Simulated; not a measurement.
# Ce4Rh4Sb4, r2SCAN: a self-consistent calculation at fixed positions

Program: an electronic-structure code (development build), plane waves with its own PAW datasets. The cell is strained, with displaced atoms. It was generated, and needn't be a real material.

## Input

Lengths are in Å, energies in eV and positions fractional. Keys for the starting density, mixing and convergence are left out.

```yaml
crystal:
  lattice:
    - [7.587467, 0.026371, -0.099482]
    - [0.016422, 4.722698, 0.011915]
    - [-0.10541, 0.020274, 7.998034]
  atoms:
    - { symbol: Ce, position: [0.046921, 0.255439, 0.682926] }
    - { symbol: Ce, position: [0.471362, 0.719379, 0.17067] }
    - { symbol: Ce, position: [0.531224, 0.225757, 0.781268] }
    - { symbol: Ce, position: [0.006847, 0.791883, 0.29389] }
    - { symbol: Rh, position: [0.312963, 0.258124, 0.408586] }
    - { symbol: Rh, position: [0.172941, 0.738224, 0.938911] }
    - { symbol: Rh, position: [0.793122, 0.241718, 0.1068] }
    - { symbol: Rh, position: [0.690004, 0.760913, 0.57229] }
    - { symbol: Sb, position: [0.195301, 0.268122, 0.061952] }
    - { symbol: Sb, position: [0.318538, 0.769461, 0.573684] }
    - { symbol: Sb, position: [0.679503, 0.23216, 0.416641] }
    - { symbol: Sb, position: [0.823408, 0.750268, 0.882724] }
kpoints:
  mp_grid: { grid: [3, 4, 3], shift: [0.0, 0.5, 0.0] }
magnetization:
  spin_polarized: false
scf:
  occupations: { method: fermi_dirac }
  lower_state_search: standard
hamiltonian:
  pseudopotentials: { kind: paw }
  xc: r2scan
basis:
  ecutwfc: 500
```

## Result

- Free energy: -78027.1488 eV per cell, -6502.2624 eV per atom (its zero depends on the PAW datasets)
- Energy extrapolated to zero smearing: -78026.8077 eV per cell
- Valence electrons: 176
- k-points at the start of the run: 18
- Spin: not polarised

Electrons near each atom are the smooth valence density's integral over a sphere (radii in Å: Ce 1.40, Rh 1.40, Sb 1.40). The spheres may overlap, only waves up to 11 Å⁻¹ are summed, and the values aren't ionic charges.

| Atom | Electrons |
|---|---|
| Ce 1 | 9.29 |
| Ce 2 | 9.28 |
| Ce 3 | 9.30 |
| Ce 4 | 9.25 |
| Rh 5 | 16.29 |
| Rh 6 | 16.46 |
| Rh 7 | 16.16 |
| Rh 8 | 16.34 |
| Sb 9 | 13.38 |
| Sb 10 | 13.29 |
| Sb 11 | 13.31 |
| Sb 12 | 13.23 |

Long-wave Fourier components of the smooth valence density, as its integral over the cell times exp(-iG·r), in electrons:

| h k l | d, Å | Re | Im |
|---|---|---|---|
| 0 0 1 | 7.996 | -1.83 | -1.79 |
| 1 0 0 | 7.585 | -1.28 | -2.54 |
| 1 0 -1 | 5.577 | 27.1 | -5.08 |
| 1 0 1 | 5.432 | 22.9 | -1.66 |
| 0 1 0 | 4.723 | 2.87 | -0.28 |
| 0 1 1 | 4.076 | -27.8 | 2.44 |
| 0 1 -1 | 4.057 | 18.1 | 1.03 |
| 1 1 0 | 4.022 | 0.39 | 8.77 |
| 0 0 2 | 3.998 | 26.5 | -2.82 |
| 1 -1 0 | 3.996 | -0.45 | 0.23 |
| 2 0 0 | 3.793 | -41.2 | -6.34 |
| 1 1 -1 | 3.607 | 7.68 | 14.2 |
| 1 -1 -1 | 3.601 | -9.69 | -3.69 |
| 1 1 1 | 3.579 | 10.6 | -7.10 |

This state isn't known to be the ground state.
